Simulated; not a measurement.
# Sr4Te4, PBE: a self-consistent calculation at fixed positions

Program: an electronic-structure code (development build), plane waves with its own PAW datasets. The cell is strained, with displaced atoms. It was generated, and needn't be a real material.

## Input

Lengths are in Å, energies in eV and positions fractional. Keys for the starting density, mixing and convergence are left out.

```yaml
crystal:
  lattice:
    - [-3.123933, 3.239784, 6.155931]
    - [3.126528, -3.137161, 6.105917]
    - [3.149928, 3.21317, 0.026304]
  atoms:
    - { symbol: Sr, position: [0.993671, 0.001865, 1.0e-05] }
    - { symbol: Sr, position: [0.994612, 0.520392, 0.525091] }
    - { symbol: Sr, position: [0.496415, 0.015494, 0.478116] }
    - { symbol: Sr, position: [0.488874, 0.517811, 0.033714] }
    - { symbol: Te, position: [0.262433, 0.239128, 0.994425] }
    - { symbol: Te, position: [0.253527, 0.744872, 0.478713] }
    - { symbol: Te, position: [0.757913, 0.252843, 0.475163] }
    - { symbol: Te, position: [0.765723, 0.764698, 0.005902] }
kpoints:
  mp_grid: { grid: [3, 3, 4], shift: [0.5, 0.5, 0.0] }
magnetization:
  spin_polarized: false
scf:
  occupations: { method: fermi_dirac }
  lower_state_search: "off"
hamiltonian:
  pseudopotentials: { kind: paw }
  xc: pbe
basis:
  ecutwfc: 420
```

## Result

- Free energy: -42108.3692 eV per cell, -5263.5461 eV per atom (its zero depends on the PAW datasets)
- Energy extrapolated to zero smearing: -42108.3690 eV per cell
- Valence electrons: 104
- k-points at the start of the run: 19
- Spin: not polarised

Electrons near each atom are the smooth valence density's integral over a sphere (radii in Å: Sr 1.40, Te 1.40). The spheres may overlap, only waves up to 11 Å⁻¹ are summed, and the values aren't ionic charges.

| Atom | Electrons |
|---|---|
| Sr 1 | 8.17 |
| Sr 2 | 8.14 |
| Sr 3 | 8.14 |
| Sr 4 | 8.14 |
| Te 5 | 14.33 |
| Te 6 | 14.38 |
| Te 7 | 14.33 |
| Te 8 | 14.37 |

Long-wave Fourier components of the smooth valence density, as its integral over the cell times exp(-iG·r), in electrons:

| h k l | d, Å | Re | Im |
|---|---|---|---|
| 1 0 0 | 7.256 | 0.71 | -0.19 |
| 0 1 0 | 7.179 | 1.69 | 1.03 |
| 1 1 0 | 6.130 | 0.28 | 3.23 |
| 0 0 1 | 4.498 | 0.25 | -4.93 |
| 1 -1 0 | 4.464 | -0.09 | -1.16 |
| 1 0 1 | 3.863 | 1.04 | 2.70 |
| 0 1 -1 | 3.828 | 2.03 | 0.77 |
| 0 1 1 | 3.796 | 3.04 | -0.08 |
| 1 0 -1 | 3.784 | -0.82 | -3.04 |
| 2 1 0 | 3.732 | -1.05 | 0.62 |
| 1 2 0 | 3.700 | -5.21 | 1.16 |
| 1 1 1 | 3.647 | -21.4 | -2.68 |
| 2 0 0 | 3.628 | -21.0 | 7.35 |
| 1 1 -1 | 3.607 | -21.0 | 6.25 |

This state isn't known to be the ground state.
